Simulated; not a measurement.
# Pd2CeSi2, PBE: a self-consistent calculation at fixed positions

Program: an electronic-structure code (development build), plane waves with its own PAW datasets. The cell is a known structure type with other elements put in, then strained and with its atoms displaced. It was generated, and needn't be a real material.

## Input

Lengths are in Å, energies in eV and positions fractional. Keys for the starting density, mixing and convergence are left out.

```yaml
crystal:
  lattice:
    - [0.050782, 4.283745, 0.002867]
    - [4.270103, 0.050782, 0.095969]
    - [2.0468, 2.163869, -4.99388]
  atoms:
    - { symbol: Pd, position: [0.735379, 0.252553, 0.520954] }
    - { symbol: Pd, position: [0.19833, 0.697545, 0.506963] }
    - { symbol: Ce, position: [0.049896, 0.968252, 0.995709] }
    - { symbol: Si, position: [0.416056, 0.343055, 0.223347] }
    - { symbol: Si, position: [0.607449, 0.671537, 0.762378] }
kpoints:
  mp_grid: { grid: [5, 5, 4], shift: [0.0, 0.5, 0.5] }
magnetization:
  spin_polarized: false
scf:
  occupations: { method: fermi_dirac }
  lower_state_search: "off"
hamiltonian:
  pseudopotentials: { kind: paw }
  xc: pbe
basis:
  ecutwfc: 420
```

## Result

- Free energy: -21796.7911 eV per cell, -4359.3582 eV per atom (its zero depends on the PAW datasets)
- Energy extrapolated to zero smearing: -21796.6802 eV per cell
- Valence electrons: 56
- k-points at the start of the run: 50
- Spin: not polarised

Electrons near each atom are the smooth valence density's integral over a sphere (radii in Å: Pd 1.40, Ce 1.40, Si 1.40). The spheres may overlap, only waves up to 11 Å⁻¹ are summed, and the values aren't ionic charges.

| Atom | Electrons |
|---|---|
| Pd 1 | 17.47 |
| Pd 2 | 17.44 |
| Ce 3 | 9.32 |
| Si 4 | 3.43 |
| Si 5 | 3.70 |

Long-wave Fourier components of the smooth valence density, as its integral over the cell times exp(-iG·r), in electrons:

| h k l | d, Å | Re | Im |
|---|---|---|---|
| 0 0 1 | 5.040 | -21.5 | 2.95 |
| 0 1 0 | 3.994 | -0.17 | 0.70 |
| 1 0 0 | 3.942 | 6.25 | -1.18 |
| 1 0 1 | 3.941 | -0.63 | -2.37 |
| 0 1 1 | 3.867 | 8.77 | 1.90 |
| 1 1 1 | 3.059 | -14.6 | -6.75 |
| 1 -1 0 | 2.987 | -17.4 | -3.44 |
| 0 1 -1 | 2.699 | 7.43 | 1.19 |
| 1 1 0 | 2.654 | 22.2 | 6.77 |
| 1 0 -1 | 2.644 | 2.45 | -1.69 |
| 1 0 2 | 2.643 | 8.51 | -0.77 |
| 1 -1 1 | 2.606 | 23.1 | -2.34 |
| 0 1 2 | 2.583 | -1.73 | 0.95 |
| 1 1 2 | 2.578 | 22.3 | 3.40 |

This state isn't known to be the ground state.
